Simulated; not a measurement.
# GeS, BLYP: a self-consistent calculation at fixed positions

Program: an electronic-structure code (development build), plane waves with its own PAW datasets. The cell is a known structure type with other elements put in, then strained and with its atoms displaced. It was generated, and needn't be a real material.

## Input

Lengths are in Å, energies in eV and positions fractional. Keys for the starting density, mixing and convergence are left out.

```yaml
crystal:
  lattice:
    - [0.030747, 2.744478, 2.889074]
    - [2.74672, 0.013229, 2.906591]
    - [2.689296, 2.70457, 0.070654]
  atoms:
    - { symbol: Ge, position: [0.949244, 0.033797, 0.051805] }
    - { symbol: S, position: [0.508649, 0.479468, 0.496314] }
kpoints:
  mp_grid: { grid: [6, 6, 6], shift: [0.5, 0.0, 0.5] }
magnetization:
  spin_polarized: false
scf:
  occupations: { method: fermi_dirac }
  lower_state_search: "off"
hamiltonian:
  pseudopotentials: { kind: paw }
  xc: blyp
basis:
  ecutwfc: 420
```

## Result

- Free energy: -5212.1914 eV per cell, -2606.0957 eV per atom (its zero depends on the PAW datasets)
- Energy extrapolated to zero smearing: -5212.1912 eV per cell
- Valence electrons: 20
- k-points at the start of the run: 108
- Spin: not polarised

Electrons near each atom are the smooth valence density's integral over a sphere (radii in Å: Ge 1.40, S 1.32). The spheres may overlap, only waves up to 11 Å⁻¹ are summed, and the values aren't ionic charges.

| Atom | Electrons |
|---|---|
| Ge 1 | 12.56 |
| S 2 | 5.29 |

Long-wave Fourier components of the smooth valence density, as its integral over the cell times exp(-iG·r), in electrons:

| h k l | d, Å | Re | Im |
|---|---|---|---|
| 1 1 1 | 3.227 | 6.78 | -2.44 |
| 0 1 0 | 3.209 | 6.80 | -2.46 |
| 1 0 0 | 3.182 | 6.51 | 3.25 |
| 0 0 1 | 3.121 | 6.48 | -3.19 |
| 1 1 0 | 2.861 | 11.7 | 1.18 |
| 1 0 1 | 2.717 | 11.3 | -0.13 |
| 0 1 1 | 2.701 | 9.94 | -4.20 |
| 1 2 1 | 1.996 | 7.42 | -2.83 |
| 2 1 1 | 1.990 | 8.05 | 0.76 |
| 0 1 -1 | 1.952 | 7.85 | 0.89 |
| 1 0 -1 | 1.934 | 6.37 | 4.19 |
| 1 -1 0 | 1.926 | 6.75 | 3.43 |
| 1 1 2 | 1.906 | 6.62 | -3.53 |
| 2 2 1 | 1.731 | 6.17 | -0.81 |

This state isn't known to be the ground state.
